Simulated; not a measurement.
# Ru3Zr3H3, PBEsol: a self-consistent calculation at fixed positions

Program: an electronic-structure code (development build), plane waves with its own PAW datasets. The cell is a known structure type with other elements put in, at an estimated volume. It was generated, and needn't be a real material.

## Input

Lengths are in Å, energies in eV and positions fractional. Keys for the starting density, mixing and convergence are left out.

```yaml
crystal:
  lattice:
    - [3.072266, 5.321321, 0.0]
    - [-3.072266, 5.321321, 0.0]
    - [0.0, 0.0, 3.375457]
  atoms:
    - { symbol: Ru, position: [0.248, 0.752, 0.0] }
    - { symbol: Ru, position: [0.752, 0.0, 0.0] }
    - { symbol: Ru, position: [0.0, 0.248, 0.0] }
    - { symbol: Zr, position: [0.58, 0.42, 0.5] }
    - { symbol: Zr, position: [0.42, 0.0, 0.5] }
    - { symbol: Zr, position: [0.0, 0.58, 0.5] }
    - { symbol: H, position: [0.0, 0.0, 0.5] }
    - { symbol: H, position: [0.3333, 0.3334, 0.0] }
    - { symbol: H, position: [0.6667, 0.6666, 0.0] }
kpoints:
  mp_grid: { grid: [4, 4, 5], shift: [0.0, 0.0, 0.0] }
magnetization:
  spin_polarized: false
scf:
  occupations: { method: fermi_dirac, width: 0.0797 }
  lower_state_search: "off"
hamiltonian:
  pseudopotentials: { kind: paw }
  xc: pbesol
basis:
  ecutwfc: 420
```

## Result

- Free energy: -29882.8646 eV per cell, -3320.3183 eV per atom (its zero depends on the PAW datasets)
- Energy extrapolated to zero smearing: -29882.7866 eV per cell
- Valence electrons: 87
- k-points at the start of the run: 21
- Spin: not polarised

Electrons near each atom are the smooth valence density's integral over a sphere (radii in Å: Ru 1.40, Zr 1.40, H 0.66). The spheres may overlap, only waves up to 11 Å⁻¹ are summed, and the values aren't ionic charges.

| Atom | Electrons |
|---|---|
| Ru 1 | 15.44 |
| Ru 2 | 15.44 |
| Ru 3 | 15.44 |
| Zr 4 | 10.33 |
| Zr 5 | 10.33 |
| Zr 6 | 10.33 |
| H 7 | 0.54 |
| H 8 | 0.55 |
| H 9 | 0.55 |

Long-wave Fourier components of the smooth valence density, as its integral over the cell times exp(-iG·r), in electrons:

| h k l | d, Å | Re | Im |
|---|---|---|---|
| 1 0 0 | 5.321 | 6.79 | 0.00 |
| 1 1 0 | 5.321 | 6.79 | 0.00 |
| 0 1 0 | 5.321 | 6.79 | 0.00 |
| 0 0 1 | 3.376 | 12.5 | 0.00 |
| 2 1 0 | 3.072 | -15.3 | -8.63 |
| 1 -1 0 | 3.072 | -15.3 | 8.63 |
| 1 2 0 | 3.072 | -15.3 | 8.63 |
| 1 0 1 | 2.850 | 12.5 | 0.00 |
| 1 0 -1 | 2.850 | 12.5 | 0.00 |
| 1 1 1 | 2.850 | 12.5 | 0.00 |
| 1 1 -1 | 2.850 | 12.5 | 0.00 |
| 0 1 1 | 2.850 | 12.5 | 0.00 |
| 0 1 -1 | 2.850 | 12.5 | 0.00 |
| 2 0 0 | 2.661 | 1.98 | 0.00 |

This state isn't known to be the ground state.
